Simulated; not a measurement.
# F2S2Er2, PBE +U: a self-consistent calculation at fixed positions

Program: an electronic-structure code (development build), plane waves with its own PAW datasets. The cell matches entry 1532174 of the Crystallography Open Database, at 1.010 times its volume per atom.

## Input

Lengths are in Å, energies in eV and positions fractional. Keys for the starting density, mixing and convergence are left out.

```yaml
crystal:
  lattice:
    - [3.75865811, 0.0, 0.0]
    - [0.0, 3.75865811, 0.0]
    - [0.0, 0.0, 6.83624066]
  atoms:
    - { symbol: F, position: [0.75, 0.25, 0.0] }
    - { symbol: F, position: [0.25, 0.75, 0.0] }
    - { symbol: S, position: [0.25, 0.25, 0.6449] }
    - { symbol: S, position: [0.75, 0.75, 0.3551] }
    - { symbol: Er, position: [0.25, 0.25, 0.22864], spin: 3.0 }
    - { symbol: Er, position: [0.75, 0.75, 0.77136], spin: -3.0 }
kpoints:
  mp_grid: { grid: [5, 5, 3], shift: [0.0, 0.0, 0.5] }
magnetization:
  spin_polarized: true
scf:
  occupations: { method: fermi_dirac, width: 0.0255 }
hamiltonian:
  pseudopotentials: { kind: paw }
  xc: pbe
  hubbard:
    projectors: all-electron-ortho-atomic
    sites: [{ species: Er, l: f, u_eff: 2.56 }]
basis:
  ecutwfc: 420
```

## Result

- Free energy: -27606.0697 eV per cell, -4601.0116 eV per atom (its zero depends on the PAW datasets)
- Energy extrapolated to zero smearing: -27606.0697 eV per cell
- Valence electrons: 70
- k-points at the start of the run: 38 (the crystal's symmetry wasn't imposed)
- Spin: collinear
- Total spin moment of the cell: about 0.0 μB

Electrons near each atom are the smooth valence density's integral over a sphere (radii in Å: F 0.96, S 1.32, Er 1.40). The spheres may overlap, only waves up to 11 Å⁻¹ are summed, and the values aren't ionic charges. The spin moments are the program's own, from other spheres that don't overlap.

| Atom | Electrons | Spin moment, μB |
|---|---|---|
| F 1 | 6.73 | 0.00 |
| F 2 | 6.73 | 0.00 |
| S 3 | 5.45 | -0.01 |
| S 4 | 5.45 | 0.01 |
| Er 5 | 19.76 | 2.90 |
| Er 6 | 19.76 | -2.90 |

Long-wave Fourier components of the smooth valence density, as its integral over the cell times exp(-iG·r), in electrons:

| h k l | d, Å | Re | Im |
|---|---|---|---|
| 0 0 1 | 6.836 | 12.2 | 0.00 |
| 0 1 0 | 3.759 | 0.02 | 0.00 |
| 0 0 2 | 3.418 | -20.0 | 0.00 |
| 0 1 1 | 3.294 | -25.2 | 0.00 |
| 0 1 -1 | 3.294 | 25.2 | 0.00 |
| 1 0 1 | 3.294 | -25.2 | 0.00 |
| 1 0 -1 | 3.294 | 25.2 | 0.00 |
| 1 1 0 | 2.658 | -20.4 | 0.00 |
| 1 -1 0 | 2.658 | 20.4 | 0.00 |
| 0 1 2 | 2.529 | -10.3 | 0.00 |
| 0 1 -2 | 2.529 | 10.3 | 0.00 |
| 1 0 2 | 2.529 | -10.3 | 0.00 |
| 1 0 -2 | 2.529 | 10.3 | 0.00 |
| 1 1 1 | 2.477 | 8.53 | 0.00 |

This state isn't known to be the ground state. An open f shell has many self-consistent states, and a run often ends in a higher one.
